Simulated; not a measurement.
# BiRbF6As, a composed functional: a self-consistent calculation at fixed positions

Program: an electronic-structure code (development build), plane waves with its own PAW datasets. The cell is a crystal's, with a point defect. It was generated, and needn't be a real material.

## Input

Lengths are in Å, energies in eV and positions fractional. Keys for the starting density, mixing and convergence are left out.

```yaml
crystal:
  lattice:
    - [3.863593, 2.311782, 2.607683]
    - [-3.794887, 2.297233, 2.519254]
    - [0.021753, -4.780597, 2.70872]
  atoms:
    - { symbol: Bi, position: [0.00118, 0.991418, 0.003603] }
    - { symbol: Rb, position: [0.496922, 0.491143, 0.490451] }
    - { symbol: F, position: [0.723599, 0.808862, 0.09992] }
    - { symbol: F, position: [0.09529, 0.702231, 0.78313] }
    - { symbol: F, position: [0.780668, 0.11015, 0.708814] }
    - { symbol: F, position: [0.293046, 0.219156, 0.909062] }
    - { symbol: F, position: [0.894393, 0.279809, 0.209551] }
    - { symbol: F, position: [0.208609, 0.89308, 0.269123] }
    - { symbol: As, position: [0.045183, 0.481023, 0.011781] }
kpoints:
  mp_grid: { grid: [4, 4, 4], shift: [0.0, 0.0, 0.5] }
magnetization:
  spin_polarized: false
scf:
  occupations: { method: fermi_dirac, width: 0.0859 }
  lower_state_search: "off"
hamiltonian:
  pseudopotentials: { kind: paw }
  xc:
    exchange: { pbe: { weight: 1.0, kappa: 0.526, mu: 0.1765 } }
    correlation: pbesol
total_charge: -2
basis:
  ecutwfc: 420
```

## Result

- Free energy: -25208.4912 eV per cell, -2800.9435 eV per atom (its zero depends on the PAW datasets)
- Energy extrapolated to zero smearing: -25208.4621 eV per cell
- Valence electrons: 83
- k-points at the start of the run: 32
- Spin: not polarised

Electrons near each atom are the smooth valence density's integral over a sphere (radii in Å: Bi 1.40, Rb 1.40, F 0.96, As 1.40). The spheres may overlap, only waves up to 11 Å⁻¹ are summed, and the values aren't ionic charges.

| Atom | Electrons |
|---|---|
| Bi 1 | 14.72 |
| Rb 2 | 7.54 |
| F 3 | 6.90 |
| F 4 | 6.95 |
| F 5 | 6.78 |
| F 6 | 6.86 |
| F 7 | 6.97 |
| F 8 | 6.88 |
| As 9 | 15.44 |

Long-wave Fourier components of the smooth valence density, as its integral over the cell times exp(-iG·r), in electrons:

| h k l | d, Å | Re | Im |
|---|---|---|---|
| 0 0 1 | 5.366 | 29.5 | -2.01 |
| 1 0 0 | 5.112 | 27.8 | -3.16 |
| 0 1 0 | 5.001 | 2.72 | -1.90 |
| 1 0 -1 | 4.026 | 25.0 | -2.80 |
| 0 1 -1 | 4.010 | 1.29 | -0.30 |
| 1 -1 0 | 3.828 | 0.43 | 4.14 |
| 1 0 1 | 3.444 | 25.3 | -4.69 |
| 0 1 1 | 3.386 | 5.66 | -1.16 |
| 1 1 0 | 3.366 | 4.92 | 4.76 |
| 1 1 -1 | 3.175 | -0.28 | 2.92 |
| 1 -1 1 | 3.135 | 2.11 | 2.95 |
| 1 -1 -1 | 3.098 | 0.93 | 3.87 |
| 0 0 2 | 2.683 | 4.79 | -3.26 |
| 1 1 1 | 2.610 | -28.9 | 1.52 |

This state isn't known to be the ground state.
